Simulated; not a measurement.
# Ge2Ni2Pr, r2SCAN: a self-consistent calculation at fixed positions

Program: an electronic-structure code (development build), plane waves with its own PAW datasets. The cell is a slab in vacuum. It was generated, and needn't be a real material.

## Input

Lengths are in Å, energies in eV and positions fractional. Keys for the starting density, mixing and convergence are left out.

```yaml
crystal:
  lattice:
    - [4.186349, 0.0, 0.0]
    - [-2.038356, 7.953219, 0.0]
    - [0.0, 0.0, 11.249514]
  atoms:
    - { symbol: Ge, position: [0.561067, 0.109472, 0.092001] }
    - { symbol: Ge, position: [0.248451, 0.486016, 0.150553] }
    - { symbol: Ni, position: [0.640635, 0.390386, 0.061678] }
    - { symbol: Ni, position: [0.085397, 0.205574, 0.159495] }
    - { symbol: Pr, position: [0.927476, 0.792218, 0.10002] }
kpoints:
  mp_grid: { grid: [5, 3, 1], shift: [0.0, 0.5, 0.0] }
magnetization:
  spin_polarized: false
scf:
  occupations: { method: fermi_dirac, width: 0.0129 }
  lower_state_search: standard
hamiltonian:
  pseudopotentials: { kind: paw }
  xc: r2scan
basis:
  ecutwfc: 500
```

## Result

- Free energy: -27240.4570 eV per cell, -5448.0914 eV per atom (its zero depends on the PAW datasets)
- Energy extrapolated to zero smearing: -27240.4529 eV per cell
- Valence electrons: 77
- k-points at the start of the run: 8
- Spin: not polarised

Electrons near each atom are the smooth valence density's integral over a sphere (radii in Å: Ge 1.40, Ni 1.38, Pr 1.40). The spheres may overlap, only waves up to 11 Å⁻¹ are summed, and the values aren't ionic charges.

| Atom | Electrons |
|---|---|
| Ge 1 | 13.04 |
| Ge 2 | 13.05 |
| Ni 3 | 17.58 |
| Ni 4 | 17.64 |
| Pr 5 | 10.30 |

Long-wave Fourier components of the smooth valence density, as its integral over the cell times exp(-iG·r), in electrons:

| h k l | d, Å | Re | Im |
|---|---|---|---|
| 0 0 1 | 11.249 | 54.8 | -47.0 |
| 0 1 0 | 7.953 | -8.64 | -26.5 |
| 0 1 1 | 6.494 | -23.7 | -13.7 |
| 0 1 -1 | 6.494 | 10.6 | -22.3 |
| 0 0 2 | 5.625 | 9.00 | -59.0 |
| 0 1 2 | 4.592 | -23.0 | 4.31 |
| 0 1 -2 | 4.592 | 18.0 | -6.04 |
| 1 0 0 | 4.055 | -0.04 | 0.30 |
| 1 -1 0 | 4.042 | 6.30 | -2.68 |
| 0 2 0 | 3.977 | -3.12 | 1.54 |
| 1 0 1 | 3.815 | -11.8 | 0.53 |
| 1 0 -1 | 3.815 | 1.77 | 11.8 |
| 1 -1 1 | 3.804 | 8.33 | -16.0 |
| 1 -1 -1 | 3.804 | -5.17 | -2.11 |

This state isn't known to be the ground state.
